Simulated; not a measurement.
# CaO2Cr, a composed functional: a self-consistent calculation at fixed positions

Program: an electronic-structure code (development build), plane waves with its own PAW datasets. The cell is a known structure type with other elements put in, at an estimated volume. It was generated, and needn't be a real material.

## Input

Lengths are in Å, energies in eV and positions fractional. Keys for the starting density, mixing and convergence are left out.

```yaml
crystal:
  lattice:
    - [3.15861627, 0.0, 0.0]
    - [-1.57930813, 2.7354446, 0.0]
    - [0.0, -1.82362641, 5.27863561]
  atoms:
    - { symbol: Ca, position: [0.0, 0.0, 0.0] }
    - { symbol: O, position: [0.234, 0.468, 0.702] }
    - { symbol: O, position: [0.766, 0.532, 0.298] }
    - { symbol: Cr, position: [0.5, 0.0, 0.5], spin: 3.0 }
kpoints:
  mp_grid: { grid: [4, 4, 2], shift: [0, 0, 0] }
magnetization:
  spin_polarized: true
scf:
  occupations: { method: fermi_dirac, width: 0.0567 }
hamiltonian:
  pseudopotentials: { kind: paw }
  xc:
    exchange: pbe
    correlation: pbe
    exx: { coeff: 0.115, omega: 0.332 }
basis:
  ecutwfc: 420
```

## Result

The hybrid ran on the mesh above. Its free energy and density were then corrected to a 7×7×4 mesh, by adding the change that a PBE run showed between the two meshes.

- Free energy: -6331.9740 eV per cell, -1582.9935 eV per atom (its zero depends on the PAW datasets)
- Valence electrons: 36
- k-points at the start of the run: 14
- Spin: collinear
- Total spin moment of the cell: about 1.9 μB

Electrons near each atom are the smooth valence density's integral over a sphere (radii in Å: Ca 1.40, O 0.95, Cr 1.40). The spheres may overlap, only waves up to 11 Å⁻¹ are summed, and the values aren't ionic charges. The spin moments are the program's own, from other spheres that don't overlap.

| Atom | Electrons | Spin moment, μB |
|---|---|---|
| Ca 1 | 8.73 | -0.06 |
| O 2 | 5.72 | 0.01 |
| O 3 | 5.72 | 0.01 |
| Cr 4 | 13.58 | 1.84 |

Long-wave Fourier components of the smooth valence density, as its integral over the cell times exp(-iG·r), in electrons:

| h k l | d, Å | Re | Im |
|---|---|---|---|
| 0 0 1 | 5.279 | -7.34 | 0.00 |
| 0 1 -1 | 2.696 | -2.79 | 0.00 |
| 1 0 0 | 2.696 | -2.78 | 0.00 |
| 1 -1 0 | 2.696 | -2.78 | 0.00 |
| 0 0 2 | 2.639 | 6.67 | 0.00 |
| 0 1 0 | 2.586 | 5.49 | 0.00 |
| 1 0 -1 | 2.586 | 5.49 | 0.00 |
| 1 -1 1 | 2.586 | 5.49 | 0.00 |
| 1 0 1 | 2.251 | 18.2 | 0.00 |
| 1 -1 -1 | 2.251 | 18.2 | 0.00 |
| 0 1 -2 | 2.251 | 18.2 | 0.00 |
| 0 1 1 | 2.070 | -0.08 | 0.00 |
| 1 0 -2 | 2.070 | -0.08 | 0.00 |
| 1 -1 2 | 2.070 | -0.08 | 0.00 |

This state isn't known to be the ground state.
